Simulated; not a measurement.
# Ru2AlNb, a composed functional: a self-consistent calculation at fixed positions

Program: an electronic-structure code (development build), plane waves with its own PAW datasets. The cell is strained, with displaced atoms. It was generated, and needn't be a real material.

## Input

Lengths are in Å, energies in eV and positions fractional. Keys for the starting density, mixing and convergence are left out.

```yaml
crystal:
  lattice:
    - [0.064481, 3.062278, 3.041909]
    - [3.002054, 0.049283, 3.057106]
    - [2.966303, 3.041724, 0.085034]
  atoms:
    - { symbol: Ru, position: [0.242269, 0.224946, 0.285813] }
    - { symbol: Ru, position: [0.733487, 0.755379, 0.761049] }
    - { symbol: Al, position: [0.016597, 0.989032, 0.993798] }
    - { symbol: Nb, position: [0.476061, 0.501304, 0.522618] }
kpoints:
  mp_grid: { grid: [5, 5, 5], shift: [0.0, 0.0, 0.0] }
magnetization:
  spin_polarized: false
scf:
  occupations: { method: tetrahedron }
  lower_state_search: "off"
hamiltonian:
  pseudopotentials: { kind: paw }
  xc: { exchange: rpbe, correlation: pbe }
basis:
  ecutwfc: 420
```

## Result

- Free energy: -16873.3122 eV per cell, -4218.3281 eV per atom (its zero depends on the PAW datasets)
- Valence electrons: 48
- k-points at the start of the run: 63
- Spin: not polarised

Electrons near each atom are the smooth valence density's integral over a sphere (radii in Å: Ru 1.40, Al 1.40, Nb 1.40). The spheres may overlap, only waves up to 11 Å⁻¹ are summed, and the values aren't ionic charges.

| Atom | Electrons |
|---|---|
| Ru 1 | 15.64 |
| Ru 2 | 15.63 |
| Al 3 | 2.85 |
| Nb 4 | 11.85 |

Long-wave Fourier components of the smooth valence density, as the integral over the cell of the density times exp(-iG·r), in electrons:

| h k l | d, Å | Re | Im |
|---|---|---|---|
| 1 1 1 | 3.535 | -6.82 | 0.00 |
| 0 1 0 | 3.459 | -4.84 | 0.26 |
| 1 0 0 | 3.433 | -7.42 | -1.33 |
| 0 0 1 | 3.403 | -8.46 | 1.39 |
| 1 0 1 | 3.027 | -12.0 | 1.41 |
| 1 1 0 | 3.005 | -11.9 | -1.75 |
| 0 1 1 | 2.951 | -11.9 | 0.70 |
| 2 1 1 | 2.157 | 17.1 | 1.51 |
| 1 2 1 | 2.142 | 16.9 | 0.64 |
| 1 1 2 | 2.122 | 16.5 | -2.55 |
| 0 1 -1 | 2.108 | 16.0 | 3.10 |
| 1 -1 0 | 2.103 | 16.3 | 0.82 |
| 1 0 -1 | 2.071 | 15.5 | 3.84 |
| 2 1 2 | 1.842 | -4.41 | 0.07 |

This state isn't known to be the ground state.
